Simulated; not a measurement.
# BaThO3, a composed functional: a self-consistent calculation at fixed positions

Program: an electronic-structure code (development build), plane waves with its own PAW datasets. The cell is disordered. It was generated, and needn't be a real material.

## Input

Lengths are in Å, energies in eV and positions fractional. Keys for the starting density, mixing and convergence are left out.

```yaml
crystal:
  lattice:
    - [4.434936, 0.784407, -0.540994]
    - [-0.125241, 4.207368, -0.222972]
    - [-0.325089, -0.475344, 4.950247]
  atoms:
    - { symbol: Ba, position: [0.188937, 0.950881, 0.280215] }
    - { symbol: Th, position: [0.553448, 0.313251, 0.890819] }
    - { symbol: O, position: [0.050981, 0.579603, 0.644799] }
    - { symbol: O, position: [0.740692, 0.666152, 0.332497] }
    - { symbol: O, position: [0.679282, 0.30499, 0.414832] }
kpoints:
  mp_grid: { grid: [4, 4, 4], shift: [0.0, 0.5, 0.0] }
magnetization:
  spin_polarized: false
scf:
  occupations: { method: fermi_dirac }
  lower_state_search: "off"
hamiltonian:
  pseudopotentials: { kind: paw }
  xc: { exchange: { rpw86: 0.54, slater: 0.46 }, correlation: lyp }
basis:
  ecutwfc: 420
```

## Result

- Free energy: -20602.8345 eV per cell, -4120.5669 eV per atom (its zero depends on the PAW datasets)
- Energy extrapolated to zero smearing: -20602.7792 eV per cell
- Valence electrons: 40
- k-points at the start of the run: 32
- Spin: not polarised

Electrons near each atom are the smooth valence density's integral over a sphere (radii in Å: Ba 1.40, Th 1.40, O 0.95). The spheres may overlap, only waves up to 11 Å⁻¹ are summed, and the values aren't ionic charges.

| Atom | Electrons |
|---|---|
| Ba 1 | 7.48 |
| Th 2 | 8.49 |
| O 3 | 5.46 |
| O 4 | 5.52 |
| O 5 | 5.56 |

Long-wave Fourier components of the smooth valence density, as the integral over the cell of the density times exp(-iG·r), in electrons:

| h k l | d, Å | Re | Im |
|---|---|---|---|
| 0 0 1 | 4.849 | -6.15 | -4.66 |
| 1 0 0 | 4.411 | -1.73 | 5.16 |
| 0 1 0 | 4.138 | -6.15 | -1.89 |
| 1 0 -1 | 3.603 | -7.66 | -3.38 |
| 0 1 -1 | 3.352 | -0.47 | 2.55 |
| 1 1 0 | 3.225 | 2.98 | 1.70 |
| 1 1 -1 | 3.017 | 10.3 | 3.36 |
| 1 0 1 | 3.004 | -0.74 | -2.03 |
| 0 1 1 | 2.976 | 5.63 | -6.99 |
| 1 -1 0 | 2.846 | -3.00 | -12.1 |
| 1 -1 -1 | 2.492 | 6.01 | 6.66 |
| 1 1 1 | 2.443 | -5.75 | -1.02 |
| 0 0 2 | 2.425 | -2.61 | 5.82 |
| 1 -1 1 | 2.418 | 0.03 | -2.54 |

This state isn't known to be the ground state.
